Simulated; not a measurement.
# F8Cu2K4, a composed functional: a self-consistent calculation at fixed positions

Program: an electronic-structure code (development build), plane waves with its own PAW datasets. The cell is a slab in vacuum. It was generated, and needn't be a real material.

## Input

Lengths are in Å, energies in eV and positions fractional. Keys for the starting density, mixing and convergence are left out.

```yaml
crystal:
  lattice:
    - [5.975374, 0.0, 0.0]
    - [-3.191939, -6.463771, 0.0]
    - [0.0, 0.0, 21.073173]
  atoms:
    - { symbol: F, position: [0.749194, 0.008715, 0.106341], spin: 0.0 }
    - { symbol: F, position: [0.251954, 0.001016, 0.252719], spin: 0.0 }
    - { symbol: F, position: [0.221249, 0.989903, 0.09041], spin: 0.0 }
    - { symbol: F, position: [0.705287, 0.01904, 0.258274], spin: 0.0 }
    - { symbol: Cu, position: [0.975069, 0.974638, 0.179334], spin: 1.0 }
    - { symbol: Cu, position: [0.507874, 0.976637, 0.033871], spin: 1.0 }
    - { symbol: F, position: [0.16079, 0.312988, 0.171892], spin: 0.0 }
    - { symbol: F, position: [0.377109, 0.719017, 0.033152], spin: 0.0 }
    - { symbol: F, position: [0.856473, 0.680115, 0.188001], spin: 0.0 }
    - { symbol: F, position: [0.634152, 0.303, 0.030901], spin: 0.0 }
    - { symbol: K, position: [0.328635, 0.697303, 0.174041], spin: 0.0 }
    - { symbol: K, position: [0.148723, 0.269816, 0.035408], spin: 0.0 }
    - { symbol: K, position: [0.645897, 0.298495, 0.18254], spin: 0.0 }
    - { symbol: K, position: [0.859642, 0.740302, 0.028751], spin: 0.0 }
kpoints:
  mp_grid: { grid: [4, 3, 1], shift: [0.0, 0.5, 0.0] }
magnetization:
  spin_polarized: true
scf:
  occupations: { method: fermi_dirac, width: 0.0137 }
hamiltonian:
  pseudopotentials: { kind: paw }
  xc: { exchange: pbe, correlation: pbe }
basis:
  ecutwfc: 420
```

## Result

- Free energy: -25872.9864 eV per cell, -1848.0705 eV per atom (its zero depends on the PAW datasets)
- Energy extrapolated to zero smearing: -25872.9859 eV per cell
- Valence electrons: 130
- k-points at the start of the run: 7
- Spin: collinear
- Total spin moment of the cell: about 2.0 μB

Electrons near each atom are the smooth valence density's integral over a sphere (radii in Å: F 0.96, Cu 1.40, K 1.40). The spheres may overlap, only waves up to 11 Å⁻¹ are summed, and the values aren't ionic charges. The spin moments are the program's own, from other spheres that don't overlap.

| Atom | Electrons | Spin moment, μB |
|---|---|---|
| F 1 | 6.69 | 0.06 |
| F 2 | 6.54 | 0.29 |
| F 3 | 6.69 | 0.05 |
| F 4 | 6.51 | 0.35 |
| Cu 5 | 18.14 | 0.74 |
| Cu 6 | 19.23 | 0.27 |
| F 7 | 6.64 | 0.08 |
| F 8 | 6.79 | 0.03 |
| F 9 | 6.67 | 0.09 |
| F 10 | 6.64 | 0.01 |
| K 11 | 7.81 | 0.00 |
| K 12 | 7.82 | 0.00 |
| K 13 | 7.84 | 0.00 |
| K 14 | 7.82 | 0.00 |

Long-wave Fourier components of the smooth valence density, as its integral over the cell times exp(-iG·r), in electrons:

| h k l | d, Å | Re | Im |
|---|---|---|---|
| 0 0 1 | 21.073 | 81.8 | -78.1 |
| 0 0 2 | 10.537 | 4.71 | -69.7 |
| 0 0 3 | 7.024 | -9.34 | -15.8 |
| 0 1 0 | 6.464 | 46.7 | 4.52 |
| 0 1 1 | 6.180 | 27.5 | -26.7 |
| 0 1 -1 | 6.180 | 23.7 | 34.1 |
| 0 1 2 | 5.510 | 0.21 | -20.5 |
| 0 1 -2 | 5.510 | -4.69 | 23.7 |
| 1 -1 0 | 5.488 | -0.77 | 1.47 |
| 1 0 0 | 5.358 | -1.67 | 2.40 |
| 1 -1 1 | 5.311 | -6.74 | -5.50 |
| 1 -1 -1 | 5.311 | -5.85 | 10.9 |
| 0 0 4 | 5.268 | 23.9 | 0.46 |
| 1 0 1 | 5.192 | -7.05 | -9.76 |

This state isn't known to be the ground state.
